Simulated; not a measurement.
# Lu2Na2S4, r2SCAN: a self-consistent calculation at fixed positions

Program: an electronic-structure code (development build), plane waves with its own PAW datasets. The cell is strained, with displaced atoms. It was generated, and needn't be a real material.

## Input

Lengths are in Å, energies in eV and positions fractional. Keys for the starting density, mixing and convergence are left out.

```yaml
crystal:
  lattice:
    - [5.781277, 3.277382, -0.071126]
    - [-1.935409, 3.291787, -0.019657]
    - [-0.039604, -2.255986, 6.446138]
  atoms:
    - { symbol: Lu, position: [0.241101, 0.794889, 0.511686] }
    - { symbol: Lu, position: [0.754865, 0.222512, 0.488383] }
    - { symbol: Na, position: [0.008627, 0.057816, 0.003767] }
    - { symbol: Na, position: [0.510373, 0.507615, 0.999922] }
    - { symbol: S, position: [0.131365, 0.365404, 0.725874] }
    - { symbol: S, position: [0.627373, 0.878199, 0.723002] }
    - { symbol: S, position: [0.380616, 0.162919, 0.265988] }
    - { symbol: S, position: [0.874696, 0.622612, 0.278543] }
kpoints:
  mp_grid: { grid: [3, 5, 3], shift: [0.5, 0.0, 0.5] }
magnetization:
  spin_polarized: false
scf:
  occupations: { method: fermi_dirac, width: 0.0365 }
  lower_state_search: "off"
hamiltonian:
  pseudopotentials: { kind: paw }
  xc: r2scan
basis:
  ecutwfc: 500
```

## Result

- Free energy: -36104.2860 eV per cell, -4513.0357 eV per atom (its zero depends on the PAW datasets)
- Energy extrapolated to zero smearing: -36104.2860 eV per cell
- Valence electrons: 92
- k-points at the start of the run: 23
- Spin: not polarised

Electrons near each atom are the smooth valence density's integral over a sphere (radii in Å: Lu 1.40, Na 1.40, S 1.32). The spheres may overlap, only waves up to 11 Å⁻¹ are summed, and the values aren't ionic charges.

| Atom | Electrons |
|---|---|
| Lu 1 | 22.95 |
| Lu 2 | 22.97 |
| Na 3 | 8.33 |
| Na 4 | 8.33 |
| S 5 | 5.55 |
| S 6 | 5.49 |
| S 7 | 5.46 |
| S 8 | 5.56 |

Long-wave Fourier components of the smooth valence density, as its integral over the cell times exp(-iG·r), in electrons:

| h k l | d, Å | Re | Im |
|---|---|---|---|
| 1 0 0 | 6.523 | 1.67 | 0.16 |
| 0 0 1 | 6.423 | -31.6 | -0.21 |
| 1 0 -1 | 5.087 | -5.25 | -0.20 |
| 1 0 1 | 4.195 | 1.14 | -0.30 |
| 0 1 -1 | 3.670 | -5.67 | -2.78 |
| 0 1 0 | 3.649 | 7.62 | -3.46 |
| 1 -1 0 | 3.285 | -20.3 | -0.31 |
| 2 0 0 | 3.262 | -22.3 | -2.55 |
| 1 1 -1 | 3.252 | -21.3 | -1.93 |
| 0 0 2 | 3.212 | 37.5 | -0.58 |
| 2 0 -1 | 3.162 | 36.8 | 0.08 |
| 1 -1 1 | 3.148 | 36.2 | 3.73 |
| 1 0 -2 | 3.127 | 7.18 | 0.20 |
| 1 1 0 | 3.093 | 35.9 | -4.19 |

This state isn't known to be the ground state.
